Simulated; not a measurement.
# B2Ag, a composed functional: a self-consistent calculation at fixed positions

Program: an electronic-structure code (development build), plane waves with its own PAW datasets. The cell matches entry 1509214 of the Crystallography Open Database, at 1.000 times its volume per atom.

## Input

Lengths are in Å, energies in eV and positions fractional. Keys for the starting density, mixing and convergence are left out.

```yaml
crystal:
  lattice:
    - [3.000518, 0.0, 0.0]
    - [-1.500259, 2.598528, 0.0]
    - [0.0, 0.0, 3.240559]
  atoms:
    - { symbol: B, position: [0.3333, 0.6667, 0.5] }
    - { symbol: B, position: [0.6666, 0.3333, 0.5] }
    - { symbol: Ag, position: [0.0, 0.0, 0.0] }
kpoints:
  mp_grid: { grid: [7, 7, 6], shift: [0.0, 0.0, 0.5] }
magnetization:
  spin_polarized: false
scf:
  occupations: { method: gaussian, width: 0.1366 }
  lower_state_search: "off"
hamiltonian:
  pseudopotentials: { kind: paw }
  xc: { exchange: b88, correlation: pbe }
basis:
  ecutwfc: 420
```

## Result

- Free energy: -7918.8751 eV per cell, -2639.6250 eV per atom (its zero depends on the PAW datasets)
- Energy extrapolated to zero smearing: -7918.8675 eV per cell
- Valence electrons: 25
- k-points at the start of the run: 48
- Spin: not polarised

Electrons near each atom are the smooth valence density's integral over a sphere (radii in Å: B 1.15, Ag 1.40). The spheres may overlap, only waves up to 11 Å⁻¹ are summed, and the values aren't ionic charges.

| Atom | Electrons |
|---|---|
| B 1 | 3.47 |
| B 2 | 3.47 |
| Ag 3 | 18.64 |

Long-wave Fourier components of the smooth valence density, as its integral over the cell times exp(-iG·r), in electrons:

| h k l | d, Å | Re | Im |
|---|---|---|---|
| 0 0 1 | 3.241 | 9.99 | 0.00 |
| 0 1 0 | 2.599 | 10.1 | 0.00 |
| 1 0 0 | 2.599 | 10.1 | 0.00 |
| 1 -1 0 | 2.599 | 10.1 | 0.00 |
| 0 1 1 | 2.027 | 9.10 | 0.00 |
| 0 1 -1 | 2.027 | 9.10 | 0.00 |
| 1 0 1 | 2.027 | 9.10 | 0.00 |
| 1 0 -1 | 2.027 | 9.10 | 0.00 |
| 1 -1 1 | 2.027 | 9.10 | 0.00 |
| 1 -1 -1 | 2.027 | 9.10 | 0.00 |
| 0 0 2 | 1.620 | 6.49 | 0.00 |
| 1 1 0 | 1.500 | 5.01 | 0.00 |
| 1 -2 0 | 1.500 | 5.01 | 0.00 |
| 2 -1 0 | 1.500 | 5.01 | 0.00 |

This state isn't known to be the ground state.
